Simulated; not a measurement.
# NiF5Pt, PBE: a self-consistent calculation at fixed positions

Program: an electronic-structure code (development build), plane waves with its own PAW datasets. The cell is a crystal's, with a point defect. It was generated, and needn't be a real material.

## Input

Lengths are in Å, energies in eV and positions fractional. Keys for the starting density, mixing and convergence are left out.

```yaml
crystal:
  lattice:
    - [4.804931, 0.045439, -0.005766]
    - [-2.363114, 4.375035, -0.009733]
    - [-2.394682, 1.429724, 4.755649]
  atoms:
    - { symbol: Ni, position: [0.479103, 0.505739, 0.494798] }
    - { symbol: F, position: [0.237388, 0.12446, 0.730441] }
    - { symbol: F, position: [0.898831, 0.381393, 0.765227] }
    - { symbol: F, position: [0.624011, 0.744299, 0.74686] }
    - { symbol: F, position: [0.746046, 0.86306, 0.265921] }
    - { symbol: F, position: [0.118078, 0.638657, 0.247466] }
    - { symbol: Pt, position: [0.012944, 0.994629, 0.006817] }
kpoints:
  mp_grid: { grid: [5, 4, 4], shift: [0.5, 0.5, 0.0] }
magnetization:
  spin_polarized: false
scf:
  occupations: { method: fermi_dirac }
  lower_state_search: "off"
hamiltonian:
  pseudopotentials: { kind: paw }
  xc: pbe
basis:
  ecutwfc: 420
```

## Result

- Free energy: -22398.5178 eV per cell, -3199.7883 eV per atom (its zero depends on the PAW datasets)
- Energy extrapolated to zero smearing: -22398.4286 eV per cell
- Valence electrons: 71
- k-points at the start of the run: 40
- Spin: not polarised

Electrons near each atom are the smooth valence density's integral over a sphere (radii in Å: Ni 1.38, F 0.96, Pt 1.40). The spheres may overlap, only waves up to 11 Å⁻¹ are summed, and the values aren't ionic charges.

| Atom | Electrons |
|---|---|
| Ni 1 | 17.81 |
| F 2 | 6.71 |
| F 3 | 6.69 |
| F 4 | 6.68 |
| F 5 | 6.69 |
| F 6 | 6.80 |
| Pt 7 | 17.34 |

Long-wave Fourier components of the smooth valence density, as its integral over the cell times exp(-iG·r), in electrons:

| h k l | d, Å | Re | Im |
|---|---|---|---|
| 0 0 1 | 4.757 | -2.26 | 5.29 |
| 0 1 0 | 4.209 | -2.05 | 8.06 |
| 1 0 0 | 4.067 | 3.68 | 0.82 |
| 1 -1 -1 | 4.014 | -5.96 | -7.42 |
| 0 1 1 | 3.734 | 36.9 | -1.03 |
| 1 0 -1 | 3.659 | 27.2 | 4.50 |
| 1 -1 0 | 3.610 | 27.8 | 5.09 |
| 0 1 -1 | 2.778 | 11.8 | -0.10 |
| 1 0 1 | 2.726 | 22.8 | -1.70 |
| 1 -1 -2 | 2.714 | 22.8 | -1.37 |
| 1 1 0 | 2.523 | 10.2 | -3.45 |
| 1 -2 -1 | 2.482 | 9.63 | -2.78 |
| 2 -1 -1 | 2.402 | 8.18 | 6.20 |
| 0 1 2 | 2.388 | -3.87 | -7.04 |

This state isn't known to be the ground state.
